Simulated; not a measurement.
# Eu2Zn2Se2F2, PBE: a self-consistent calculation at fixed positions

Program: an electronic-structure code (development build), plane waves with its own PAW datasets. The cell is a known structure type with other elements put in, then strained and with its atoms displaced. It was generated, and needn't be a real material.

## Input

Lengths are in Å, energies in eV and positions fractional. Keys for the starting density, mixing and convergence are left out.

```yaml
crystal:
  lattice:
    - [4.052898, -0.04336, -0.152765]
    - [-0.04336, 3.966561, 0.112537]
    - [-0.338984, 0.249719, 9.635576]
  atoms:
    - { symbol: Eu, position: [0.211671, 0.247811, 0.323456] }
    - { symbol: Eu, position: [0.78667, 0.803019, 0.652585] }
    - { symbol: Zn, position: [0.737171, 0.267924, 0.012835] }
    - { symbol: Zn, position: [0.29218, 0.757827, 0.97944] }
    - { symbol: Se, position: [0.751632, 0.773482, 0.193257] }
    - { symbol: Se, position: [0.212108, 0.255588, 0.797887] }
    - { symbol: F, position: [0.702081, 0.212022, 0.488755] }
    - { symbol: F, position: [0.234119, 0.755028, 0.485531] }
kpoints:
  mp_grid: { grid: [5, 5, 2], shift: [0.0, 0.5, 0.5] }
magnetization:
  spin_polarized: false
scf:
  occupations: { method: fermi_dirac }
  lower_state_search: "off"
hamiltonian:
  pseudopotentials: { kind: paw }
  xc: pbe
basis:
  ecutwfc: 420
```

## Result

- Free energy: -36720.8520 eV per cell, -4590.1065 eV per atom (its zero depends on the PAW datasets)
- Energy extrapolated to zero smearing: -36719.9950 eV per cell
- Valence electrons: 104
- k-points at the start of the run: 25
- Spin: not polarised

Electrons near each atom are the smooth valence density's integral over a sphere (radii in Å: Eu 1.40, Zn 1.40, Se 1.40, F 0.96). The spheres may overlap, only waves up to 11 Å⁻¹ are summed, and the values aren't ionic charges.

| Atom | Electrons |
|---|---|
| Eu 1 | 14.72 |
| Eu 2 | 14.77 |
| Zn 3 | 11.17 |
| Zn 4 | 11.17 |
| Se 5 | 15.15 |
| Se 6 | 15.08 |
| F 7 | 6.72 |
| F 8 | 6.70 |

Long-wave Fourier components of the smooth valence density, as its integral over the cell times exp(-iG·r), in electrons:

| h k l | d, Å | Re | Im |
|---|---|---|---|
| 0 0 1 | 9.605 | 2.98 | -1.49 |
| 0 0 2 | 4.803 | -1.33 | -0.05 |
| 1 0 0 | 4.045 | 4.30 | 0.44 |
| 0 1 0 | 3.962 | 6.47 | -0.57 |
| 1 0 -1 | 3.827 | -9.61 | -2.33 |
| 0 1 1 | 3.733 | -1.56 | 0.14 |
| 1 0 1 | 3.635 | 2.08 | 2.06 |
| 0 1 -1 | 3.596 | -6.42 | -1.45 |
| 1 0 -2 | 3.209 | -43.4 | 2.80 |
| 0 0 3 | 3.202 | 6.72 | 1.49 |
| 0 1 2 | 3.139 | 25.4 | -0.11 |
| 1 0 2 | 2.990 | 24.7 | 3.71 |
| 0 1 -2 | 2.979 | -26.8 | 7.17 |
| 1 -1 0 | 2.857 | 12.2 | 6.48 |

This state isn't known to be the ground state.
